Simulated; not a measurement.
# K2Zn2Sb2, PBE: a self-consistent calculation at fixed positions

Program: an electronic-structure code (development build), plane waves with its own PAW datasets. The cell is a slab in vacuum. It was generated, and needn't be a real material.

## Input

Lengths are in Å, energies in eV and positions fractional. Keys for the starting density, mixing and convergence are left out.

```yaml
crystal:
  lattice:
    - [4.617223, 0.0, 0.0]
    - [-0.028578, -10.620416, 0.0]
    - [0.0, 0.0, 14.237591]
  atoms:
    - { symbol: K, position: [0.534019, 0.990761, 0.231187] }
    - { symbol: K, position: [0.578695, 0.496221, 0.248529] }
    - { symbol: Zn, position: [0.064652, 0.726262, 0.141908] }
    - { symbol: Zn, position: [0.609907, 0.245689, 0.068375] }
    - { symbol: Sb, position: [0.081892, 0.262236, 0.130212] }
    - { symbol: Sb, position: [0.579262, 0.758996, 0.030401] }
kpoints:
  mp_grid: { grid: [4, 2, 1], shift: [0.0, 0.0, 0.0] }
magnetization:
  spin_polarized: false
scf:
  occupations: { method: fermi_dirac }
  lower_state_search: "off"
hamiltonian:
  pseudopotentials: { kind: paw }
  xc: pbe
basis:
  ecutwfc: 420
```

## Result

- Free energy: -22681.1099 eV per cell, -3780.1850 eV per atom (its zero depends on the PAW datasets)
- Energy extrapolated to zero smearing: -22681.0332 eV per cell
- Valence electrons: 72
- k-points at the start of the run: 6
- Spin: not polarised

Electrons near each atom are the smooth valence density's integral over a sphere (radii in Å: K 1.40, Zn 1.40, Sb 1.40). The spheres may overlap, only waves up to 11 Å⁻¹ are summed, and the values aren't ionic charges.

| Atom | Electrons |
|---|---|
| K 1 | 7.80 |
| K 2 | 7.80 |
| Zn 3 | 10.96 |
| Zn 4 | 11.20 |
| Sb 5 | 13.20 |
| Sb 6 | 12.93 |

Long-wave Fourier components of the smooth valence density, as the integral over the cell of the density times exp(-iG·r), in electrons:

| h k l | d, Å | Re | Im |
|---|---|---|---|
| 0 0 1 | 14.238 | 43.9 | -44.6 |
| 0 1 0 | 10.620 | -1.72 | 0.19 |
| 0 1 1 | 8.513 | -3.15 | 2.88 |
| 0 1 -1 | 8.513 | 3.36 | -0.88 |
| 0 0 2 | 7.119 | 1.08 | -40.1 |
| 0 1 2 | 5.913 | -4.14 | 3.78 |
| 0 1 -2 | 5.913 | 7.12 | 2.86 |
| 0 2 0 | 5.310 | -31.0 | 0.77 |
| 0 2 1 | 4.975 | -34.3 | 9.81 |
| 0 2 -1 | 4.975 | -34.5 | -9.21 |
| 0 0 3 | 4.746 | -8.37 | -15.1 |
| 1 0 0 | 4.617 | -10.6 | 6.66 |
| 1 0 1 | 4.392 | -4.05 | 7.54 |
| 1 0 -1 | 4.392 | -5.86 | 2.28 |

This state isn't known to be the ground state.
